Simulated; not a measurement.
# Co3Si2Ce, HSE06: a self-consistent calculation at fixed positions

Program: an electronic-structure code (development build), plane waves with its own PAW datasets. The cell is a known structure type with other elements put in, then strained and with its atoms displaced. It was generated, and needn't be a real material.

## Input

Lengths are in Å, energies in eV and positions fractional. Keys for the starting density, mixing and convergence are left out.

```yaml
crystal:
  lattice:
    - [2.731123, 4.762319, -0.025555]
    - [-2.769987, 4.784757, 0.014019]
    - [-0.023755, -0.003998, 3.283554]
  atoms:
    - { symbol: Co, position: [0.487609, 0.507131, 0.479717] }
    - { symbol: Co, position: [0.50019, 0.002197, 0.509577] }
    - { symbol: Co, position: [0.997739, 0.507132, 0.500677] }
    - { symbol: Si, position: [0.326561, 0.334142, 0.000385] }
    - { symbol: Si, position: [0.672757, 0.666417, 0.001707] }
    - { symbol: Ce, position: [0.994811, 0.018008, 0.013557] }
kpoints:
  mp_grid: { grid: [2, 2, 3], shift: [0, 0, 0] }
magnetization:
  spin_polarized: false
scf:
  occupations: { method: gaussian, width: 0.1539 }
hamiltonian:
  pseudopotentials: { kind: paw }
  xc: hse06
basis:
  ecutwfc: 420
```

## Result

The hybrid ran on the mesh above. Its free energy and density were then corrected to a 4×4×6 mesh, by adding the change that a PBE run showed between the two meshes.

- Free energy: -23224.9817 eV per cell, -3870.8303 eV per atom (its zero depends on the PAW datasets)
- Valence electrons: 71
- k-points at the start of the run: 8
- Spin: not polarised

Electrons near each atom are the smooth valence density's integral over a sphere (radii in Å: Co 1.39, Si 1.40, Ce 1.40). The spheres may overlap, only waves up to 11 Å⁻¹ are summed, and the values aren't ionic charges.

| Atom | Electrons |
|---|---|
| Co 1 | 17.12 |
| Co 2 | 17.16 |
| Co 3 | 17.25 |
| Si 4 | 3.97 |
| Si 5 | 3.93 |
| Ce 6 | 9.28 |

Long-wave Fourier components of the smooth valence density, as its integral over the cell times exp(-iG·r), in electrons:

| h k l | d, Å | Re | Im |
|---|---|---|---|
| 0 1 0 | 4.783 | -9.63 | 0.26 |
| 1 1 0 | 4.773 | -9.79 | 0.55 |
| 1 0 0 | 4.749 | -9.38 | -0.69 |
| 0 0 1 | 3.283 | -31.7 | -1.31 |
| 1 2 0 | 2.764 | -6.90 | -1.15 |
| 1 -1 0 | 2.750 | -6.97 | 1.15 |
| 2 1 0 | 2.745 | -6.79 | -1.52 |
| 0 1 1 | 2.721 | 14.8 | 0.59 |
| 1 0 -1 | 2.718 | 14.9 | 0.31 |
| 1 1 -1 | 2.708 | 14.8 | 1.39 |
| 1 1 1 | 2.702 | 14.8 | -3.85 |
| 0 1 -1 | 2.693 | 14.6 | -3.22 |
| 1 0 1 | 2.684 | 14.5 | 1.40 |
| 0 2 0 | 2.392 | 35.2 | -2.86 |

This state isn't known to be the ground state.
